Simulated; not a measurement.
# Be8Co4, a composed functional: a self-consistent calculation at fixed positions

Program: an electronic-structure code (development build), plane waves with its own PAW datasets. The cell is a known structure type with other elements put in, then strained and with its atoms displaced. It was generated, and needn't be a real material.

## Input

Lengths are in Å, energies in eV and positions fractional. Keys for the starting density, mixing and convergence are left out.

```yaml
crystal:
  lattice:
    - [4.21984, -0.032904, -0.02828]
    - [-2.138416, 3.719129, 0.022934]
    - [-0.046013, 0.016522, 6.983101]
  atoms:
    - { symbol: Be, position: [0.773888, 0.665512, 0.234038] }
    - { symbol: Be, position: [0.233151, 0.856514, 0.735537] }
    - { symbol: Be, position: [0.33492, 0.16612, 0.230824] }
    - { symbol: Be, position: [0.186943, 0.376687, 0.724156] }
    - { symbol: Be, position: [0.803713, 0.107845, 0.224584] }
    - { symbol: Be, position: [0.619973, 0.817046, 0.729206] }
    - { symbol: Be, position: [0.087688, 0.098052, 0.014798] }
    - { symbol: Be, position: [0.969955, 0.011409, 0.47947] }
    - { symbol: Co, position: [0.371291, 0.653438, 0.07049] }
    - { symbol: Co, position: [0.621708, 0.285199, 0.599947] }
    - { symbol: Co, position: [0.36401, 0.70785, 0.43797] }
    - { symbol: Co, position: [0.612074, 0.294319, 0.944665] }
kpoints:
  mp_grid: { grid: [5, 5, 3], shift: [0.5, 0.0, 0.0] }
magnetization:
  spin_polarized: false
scf:
  occupations: { method: fermi_dirac }
  lower_state_search: "off"
hamiltonian:
  pseudopotentials: { kind: paw }
  xc: { exchange: pbe, correlation: pbe }
basis:
  ecutwfc: 420
```

## Result

- Free energy: -21245.4842 eV per cell, -1770.4570 eV per atom (its zero depends on the PAW datasets)
- Energy extrapolated to zero smearing: -21245.3097 eV per cell
- Valence electrons: 84
- k-points at the start of the run: 38
- Spin: not polarised

Electrons near each atom are the smooth valence density's integral over a sphere (radii in Å: Be 1.31, Co 1.39). The spheres may overlap, only waves up to 11 Å⁻¹ are summed, and the values aren't ionic charges.

| Atom | Electrons |
|---|---|
| Be 1 | 2.65 |
| Be 2 | 2.77 |
| Be 3 | 2.66 |
| Be 4 | 2.54 |
| Be 5 | 2.72 |
| Be 6 | 2.68 |
| Be 7 | 2.80 |
| Be 8 | 2.34 |
| Co 9 | 17.06 |
| Co 10 | 16.99 |
| Co 11 | 16.92 |
| Co 12 | 17.01 |

Long-wave Fourier components of the smooth valence density, as its integral over the cell times exp(-iG·r), in electrons:

| h k l | d, Å | Re | Im |
|---|---|---|---|
| 0 0 1 | 6.983 | 1.75 | 1.54 |
| 0 1 0 | 3.702 | -15.5 | -2.38 |
| 1 -1 0 | 3.690 | -20.6 | 1.60 |
| 1 0 0 | 3.642 | -37.7 | -2.42 |
| 0 0 2 | 3.491 | 29.3 | -6.61 |
| 1 -1 -1 | 3.282 | -14.2 | 2.01 |
| 0 1 1 | 3.277 | 15.3 | -3.09 |
| 0 1 -1 | 3.265 | -24.7 | -5.14 |
| 1 -1 1 | 3.244 | 23.9 | -3.97 |
| 1 0 -1 | 3.241 | 12.2 | 3.08 |
| 1 0 1 | 3.217 | -16.2 | -1.34 |
| 1 -1 -2 | 2.554 | -10.6 | 2.89 |
| 0 1 2 | 2.546 | -13.4 | 4.69 |
| 0 1 -2 | 2.534 | -5.07 | -1.77 |

This state isn't known to be the ground state.
